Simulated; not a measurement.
# Cs2Au2Cl6, Hartree-Fock: a self-consistent calculation at fixed positions

Program: an electronic-structure code (development build), plane waves with its own PAW datasets. The cell is strained, with displaced atoms. It was generated, and needn't be a real material.

## Input

Lengths are in Å, energies in eV and positions fractional. Keys for the starting density, mixing and convergence are left out.

```yaml
crystal:
  lattice:
    - [-0.076377, 5.354237, 5.194129]
    - [5.345718, -0.035059, 5.152812]
    - [5.329841, 5.297043, -0.019183]
  atoms:
    - { symbol: Cs, position: [0.244089, 0.258151, 0.26475] }
    - { symbol: Cs, position: [0.750664, 0.757432, 0.74858] }
    - { symbol: Au, position: [0.983688, 0.017292, 0.989151] }
    - { symbol: Au, position: [0.499671, 0.497665, 0.504089] }
    - { symbol: Cl, position: [0.747952, 0.258984, 0.231981] }
    - { symbol: Cl, position: [0.235798, 0.758331, 0.767462] }
    - { symbol: Cl, position: [0.261131, 0.745585, 0.227101] }
    - { symbol: Cl, position: [0.763318, 0.24414, 0.766407] }
    - { symbol: Cl, position: [0.249985, 0.243356, 0.749729] }
    - { symbol: Cl, position: [0.739496, 0.771053, 0.255873] }
kpoints:
  mp_grid: { grid: [2, 2, 2], shift: [0, 0, 0] }
magnetization:
  spin_polarized: false
scf:
  occupations: { method: fermi_dirac }
hamiltonian:
  pseudopotentials: { kind: paw }
  xc: hf
basis:
  ecutwfc: 420
```

## Result

The hybrid ran on the mesh above. Its free energy and density were then corrected to a 3×3×3 mesh, by adding the change that a PBE run showed between the two meshes.

- Free energy: -43645.6139 eV per cell, -4364.5614 eV per atom (its zero depends on the PAW datasets)
- Valence electrons: 98
- k-points at the start of the run: 8
- Spin: not polarised

Electrons near each atom are the smooth valence density's integral over a sphere (radii in Å: Cs 1.40, Au 1.40, Cl 1.28). The spheres may overlap, only waves up to 11 Å⁻¹ are summed, and the values aren't ionic charges.

| Atom | Electrons |
|---|---|
| Cs 1 | 6.66 |
| Cs 2 | 6.66 |
| Au 3 | 17.46 |
| Au 4 | 17.62 |
| Cl 5 | 6.22 |
| Cl 6 | 6.22 |
| Cl 7 | 6.19 |
| Cl 8 | 6.20 |
| Cl 9 | 6.30 |
| Cl 10 | 6.29 |

Long-wave Fourier components of the smooth valence density, as the integral over the cell of the density times exp(-iG·r), in electrons:

| h k l | d, Å | Re | Im |
|---|---|---|---|
| 1 0 0 | 6.185 | 0.14 | 1.55 |
| 0 1 0 | 6.120 | 0.77 | -1.96 |
| 0 0 1 | 6.099 | 1.70 | 1.50 |
| 1 1 1 | 6.069 | 3.44 | 0.97 |
| 0 1 1 | 5.375 | 31.1 | 0.77 |
| 1 0 1 | 5.343 | 31.2 | 4.05 |
| 1 1 0 | 5.183 | 30.7 | 0.16 |
| 1 -1 0 | 3.822 | 26.8 | 4.04 |
| 1 1 2 | 3.757 | 27.0 | -0.11 |
| 1 0 -1 | 3.752 | 26.5 | -0.44 |
| 2 1 1 | 3.728 | 26.4 | 2.97 |
| 0 1 -1 | 3.712 | 26.2 | -2.25 |
| 1 2 1 | 3.710 | 26.3 | -0.31 |
| 1 -1 -1 | 3.255 | -4.00 | 1.39 |

This state isn't known to be the ground state.
